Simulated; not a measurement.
# Er4Co2Si4, r2SCAN: a self-consistent calculation at fixed positions

Program: an electronic-structure code (development build), plane waves with its own PAW datasets. The cell is strained, with displaced atoms. It was generated, and needn't be a real material.

## Input

Lengths are in Å, energies in eV and positions fractional. Keys for the starting density, mixing and convergence are left out.

```yaml
crystal:
  lattice:
    - [-0.02913, 4.09737, 0.022767]
    - [5.049421, -2.085097, -0.058577]
    - [-0.330057, 2.003541, -8.474395]
  atoms:
    - { symbol: Er, position: [0.997988, 0.660896, 0.683385] }
    - { symbol: Er, position: [0.977335, 0.318843, 0.346472] }
    - { symbol: Co, position: [0.27124, 0.944933, 0.3774] }
    - { symbol: Co, position: [0.722283, 0.134211, 0.616855] }
    - { symbol: Si, position: [0.4361, 0.833427, 0.901206] }
    - { symbol: Si, position: [0.584996, 0.151226, 0.134173] }
    - { symbol: Si, position: [0.357368, 0.237121, 0.562111] }
    - { symbol: Si, position: [0.630687, 0.760927, 0.411236] }
    - { symbol: Er, position: [0.176027, 0.267394, 0.912147] }
    - { symbol: Er, position: [0.826629, 0.736182, 0.111781] }
kpoints:
  mp_grid: { grid: [5, 4, 2], shift: [0.5, 0.0, 0.0] }
magnetization:
  spin_polarized: false
scf:
  occupations: { method: gaussian, width: 0.0337 }
  lower_state_search: standard
hamiltonian:
  pseudopotentials: { kind: paw }
  xc: r2scan
basis:
  ecutwfc: 500
```

## Result

- Free energy: -61208.8930 eV per cell, -6120.8893 eV per atom (its zero depends on the PAW datasets)
- Energy extrapolated to zero smearing: -61208.8609 eV per cell
- Valence electrons: 138
- k-points at the start of the run: 22
- Spin: not polarised

Electrons near each atom are the smooth valence density's integral over a sphere (radii in Å: Er 1.40, Co 1.39, Si 1.40). The spheres may overlap, only waves up to 11 Å⁻¹ are summed, and the values aren't ionic charges.

| Atom | Electrons |
|---|---|
| Er 1 | 20.08 |
| Er 2 | 20.31 |
| Co 3 | 17.33 |
| Co 4 | 17.23 |
| Si 5 | 3.54 |
| Si 6 | 3.66 |
| Si 7 | 4.31 |
| Si 8 | 3.74 |
| Er 9 | 20.11 |
| Er 10 | 20.22 |

Long-wave Fourier components of the smooth valence density, as its integral over the cell times exp(-iG·r), in electrons:

| h k l | d, Å | Re | Im |
|---|---|---|---|
| 0 0 1 | 8.488 | -11.7 | -2.16 |
| 0 1 0 | 5.033 | 6.48 | -7.17 |
| 0 1 -1 | 4.383 | -14.4 | 12.7 |
| 0 1 1 | 4.277 | -6.31 | 0.78 |
| 0 0 2 | 4.244 | -2.18 | 2.20 |
| 1 -1 1 | 3.722 | 40.1 | -2.86 |
| 1 -1 0 | 3.721 | -8.84 | -4.79 |
| 1 0 0 | 3.701 | 37.8 | 2.51 |
| 1 0 1 | 3.669 | 1.35 | -2.20 |
| 0 1 -2 | 3.290 | -24.3 | -12.4 |
| 0 1 2 | 3.201 | 40.2 | -5.39 |
| 1 0 -1 | 3.171 | -2.22 | -3.18 |
| 1 -1 2 | 3.163 | -5.69 | 9.30 |
| 1 -1 -1 | 3.162 | 37.6 | 7.50 |

This state isn't known to be the ground state.
